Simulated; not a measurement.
# Cu4Sc4O8, PBE +U: a self-consistent calculation at fixed positions

Program: an electronic-structure code (development build), plane waves with its own PAW datasets. The cell matches entry 4000156 of the Crystallography Open Database, at 0.987 times its volume per atom.

## Input

Lengths are in Å, energies in eV and positions fractional. Keys for the starting density, mixing and convergence are left out.

```yaml
crystal:
  lattice:
    - [3.20014627, 0.0, 11.33450675]
    - [-1.60007314, 2.77141268, 0.0]
    - [3.20014627, 0.0, -11.33450675]
  atoms:
    - { symbol: Cu, position: [0.29165, 0.6667, 0.04165] }
    - { symbol: Cu, position: [0.79165, 0.6667, 0.54165] }
    - { symbol: Cu, position: [0.2083, 0.3333, 0.4583] }
    - { symbol: Cu, position: [0.7083, 0.3333, 0.9583] }
    - { symbol: Sc, position: [0.25, 0.0, 0.75] }
    - { symbol: Sc, position: [0.75, 0.0, 0.25] }
    - { symbol: Sc, position: [0.0, 0.0, 0.0] }
    - { symbol: Sc, position: [0.5, 0.0, 0.5] }
    - { symbol: O, position: [0.21129, 0.6667, 0.12201] }
    - { symbol: O, position: [0.71129, 0.6667, 0.62201] }
    - { symbol: O, position: [0.12794, 0.3333, 0.53866] }
    - { symbol: O, position: [0.62794, 0.3333, 0.03866] }
    - { symbol: O, position: [0.37201, 0.6667, 0.96129] }
    - { symbol: O, position: [0.87201, 0.6667, 0.46129] }
    - { symbol: O, position: [0.28871, 0.3334, 0.37799] }
    - { symbol: O, position: [0.78871, 0.3334, 0.87799] }
kpoints:
  mp_grid: { grid: [4, 6, 4], shift: [0.5, 0.5, 0.5] }
magnetization:
  spin_polarized: true
scf:
  occupations: { method: fermi_dirac }
hamiltonian:
  pseudopotentials: { kind: paw }
  xc: pbe
  hubbard:
    projectors: all-electron-ortho-atomic
    sites: [{ species: Cu, l: d, u_eff: 3.18 }]
basis:
  ecutwfc: 420
```

## Result

- Free energy: -39599.6362 eV per cell, -2474.9773 eV per atom (its zero depends on the PAW datasets)
- Energy extrapolated to zero smearing: -39599.6362 eV per cell
- Valence electrons: 168
- k-points at the start of the run: 48
- Spin: collinear, with every site's spin moment under 0.01 μB

Electrons near each atom are the smooth valence density's integral over a sphere (radii in Å: Cu 1.40, Sc 1.40, O 0.95). The spheres may overlap, only waves up to 11 Å⁻¹ are summed, and the values aren't ionic charges.

| Atom | Electrons |
|---|---|
| Cu 1 | 19.08 |
| Cu 2 | 19.08 |
| Cu 3 | 19.08 |
| Cu 4 | 19.08 |
| Sc 5 | 10.05 |
| Sc 6 | 10.05 |
| Sc 7 | 10.05 |
| Sc 8 | 10.05 |
| O 9 | 5.79 |
| O 10 | 5.79 |
| O 11 | 5.79 |
| O 12 | 5.79 |
| O 13 | 5.79 |
| O 14 | 5.79 |
| O 15 | 5.79 |
| O 16 | 5.79 |

Long-wave Fourier components of the smooth valence density, as its integral over the cell times exp(-iG·r), in electrons:

| h k l | d, Å | Re | Im |
|---|---|---|---|
| 2 0 -2 | 5.667 | -14.2 | 0.00 |
| 4 0 -4 | 2.834 | 59.5 | 0.00 |
| 0 1 0 | 2.771 | -21.7 | 0.00 |
| 1 -1 1 | 2.771 | -21.7 | -0.01 |
| 1 0 1 | 2.771 | -21.7 | -0.01 |
| 1 1 -1 | 2.692 | 63.2 | 0.00 |
| 1 -1 -1 | 2.692 | -63.2 | 0.00 |
| 0 1 -2 | 2.692 | -63.2 | 0.02 |
| 2 -1 0 | 2.692 | 63.2 | 0.02 |
| 0 0 2 | 2.692 | 63.2 | 0.02 |
| 2 0 0 | 2.692 | -63.2 | -0.02 |
| 2 1 -2 | 2.490 | 40.9 | 0.00 |
| 2 -1 -2 | 2.490 | 40.9 | 0.00 |
| 1 1 -3 | 2.490 | 40.9 | -0.01 |

This state isn't known to be the ground state.
